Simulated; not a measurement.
# V2Ge2Ce, PBE: a self-consistent calculation at fixed positions

Program: an electronic-structure code (development build), plane waves with its own PAW datasets. The cell is a known structure type with other elements put in, at an estimated volume. It was generated, and needn't be a real material.

## Input

Lengths are in Å, energies in eV and positions fractional. Keys for the starting density, mixing and convergence are left out.

```yaml
crystal:
  lattice:
    - [0.0, 4.18110607, 0.0]
    - [4.18110607, 0.0, 0.0]
    - [2.09055304, 2.09055304, -5.38179923]
  atoms:
    - { symbol: V, position: [0.75, 0.25, 0.5] }
    - { symbol: V, position: [0.25, 0.75, 0.5] }
    - { symbol: Ge, position: [0.372, 0.372, 0.256] }
    - { symbol: Ge, position: [0.628, 0.628, 0.744] }
    - { symbol: Ce, position: [0.0, 0.0, 0.0] }
kpoints:
  mp_grid: { grid: [5, 5, 4], shift: [0.5, 0.5, 0.5] }
magnetization:
  spin_polarized: true
scf:
  occupations: { method: fermi_dirac }
hamiltonian:
  pseudopotentials: { kind: paw }
  xc: pbe
basis:
  ecutwfc: 420
```

## Result

- Free energy: -20992.3575 eV per cell, -4198.4715 eV per atom (its zero depends on the PAW datasets)
- Energy extrapolated to zero smearing: -20992.2135 eV per cell
- Valence electrons: 66
- k-points at the start of the run: 30
- Spin: collinear
- Total spin moment of the cell: about 0.6 μB

Electrons near each atom are the smooth valence density's integral over a sphere (radii in Å: V 1.40, Ge 1.40, Ce 1.40). The spheres may overlap, only waves up to 11 Å⁻¹ are summed, and the values aren't ionic charges. The spin moments are the program's own, from other spheres that don't overlap.

| Atom | Electrons | Spin moment, μB |
|---|---|---|
| V 1 | 12.33 | 0.00 |
| V 2 | 12.33 | 0.00 |
| Ge 3 | 13.33 | 0.00 |
| Ge 4 | 13.33 | 0.00 |
| Ce 5 | 9.25 | 0.58 |

Long-wave Fourier components of the smooth valence density, as its integral over the cell times exp(-iG·r), in electrons:

| h k l | d, Å | Re | Im |
|---|---|---|---|
| 0 0 1 | 5.382 | -14.6 | 0.00 |
| 0 1 0 | 3.897 | -8.77 | 0.00 |
| 0 1 1 | 3.897 | -8.77 | 0.00 |
| 1 0 0 | 3.897 | -8.77 | 0.00 |
| 1 0 1 | 3.897 | -8.77 | 0.00 |
| 1 1 1 | 2.957 | 7.16 | 0.00 |
| 1 -1 0 | 2.957 | 7.16 | 0.00 |
| 0 1 2 | 2.723 | 17.4 | 0.00 |
| 0 1 -1 | 2.723 | 17.4 | 0.00 |
| 1 0 2 | 2.723 | 17.4 | 0.00 |
| 1 0 -1 | 2.723 | 17.4 | 0.00 |
| 0 0 2 | 2.691 | 0.76 | 0.00 |
| 1 1 0 | 2.591 | 17.5 | 0.00 |
| 1 -1 1 | 2.591 | 17.5 | 0.00 |

This state isn't known to be the ground state. An open f shell has many self-consistent states, and a run often ends in a higher one.
